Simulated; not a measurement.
# LuKS2Se, r2SCAN: a self-consistent calculation at fixed positions

Program: an electronic-structure code (development build), plane waves with its own PAW datasets. The cell is a crystal's, with a point defect. It was generated, and needn't be a real material.

## Input

Lengths are in Å, energies in eV and positions fractional. Keys for the starting density, mixing and convergence are left out.

```yaml
crystal:
  lattice:
    - [4.298345, 0.054128, 0.01274]
    - [-2.102296, 3.687996, 0.014901]
    - [-2.110027, 1.256632, 7.919123]
  atoms:
    - { symbol: Lu, position: [0.485147, 0.458332, 0.502223] }
    - { symbol: K, position: [0.99286, 0.061354, 0.985756] }
    - { symbol: S, position: [0.301794, 0.78876, 0.717155] }
    - { symbol: S, position: [0.766227, 0.22414, 0.277957] }
    - { symbol: Se, position: [0.143511, 0.904866, 0.373642] }
kpoints:
  mp_grid: { grid: [5, 5, 3], shift: [0.0, 0.0, 0.5] }
magnetization:
  spin_polarized: false
scf:
  occupations: { method: fermi_dirac }
  lower_state_search: "off"
hamiltonian:
  pseudopotentials: { kind: paw }
  xc: r2scan
basis:
  ecutwfc: 500
```

## Result

- Free energy: -23579.7419 eV per cell, -4715.9484 eV per atom (its zero depends on the PAW datasets)
- Energy extrapolated to zero smearing: -23579.6935 eV per cell
- Valence electrons: 62
- k-points at the start of the run: 38
- Spin: not polarised

Electrons near each atom are the smooth valence density's integral over a sphere (radii in Å: Lu 1.40, K 1.40, S 1.32, Se 1.40). The spheres may overlap, only waves up to 11 Å⁻¹ are summed, and the values aren't ionic charges.

| Atom | Electrons |
|---|---|
| Lu 1 | 22.93 |
| K 2 | 7.85 |
| S 3 | 5.29 |
| S 4 | 5.32 |
| Se 5 | 15.38 |

Long-wave Fourier components of the smooth valence density, as its integral over the cell times exp(-iG·r), in electrons:

| h k l | d, Å | Re | Im |
|---|---|---|---|
| 0 0 1 | 7.918 | -27.8 | -9.61 |
| 0 0 2 | 3.959 | 18.3 | 13.0 |
| 1 0 0 | 3.721 | -6.27 | -11.1 |
| 0 1 0 | 3.663 | -1.27 | -0.23 |
| 1 -1 -1 | 3.637 | -4.40 | 14.0 |
| 1 0 -1 | 3.574 | 19.6 | 15.2 |
| 0 1 1 | 3.556 | 14.7 | -8.70 |
| 1 -1 0 | 3.514 | 17.9 | -11.5 |
| 1 0 1 | 3.193 | 17.5 | 2.23 |
| 0 1 -1 | 3.133 | 15.9 | 4.29 |
| 1 -1 -2 | 3.129 | 16.7 | -2.97 |
| 0 1 2 | 2.942 | -16.9 | 3.67 |
| 1 0 -2 | 2.933 | -18.2 | -9.79 |
| 1 -1 1 | 2.908 | -19.2 | 12.2 |

This state isn't known to be the ground state.
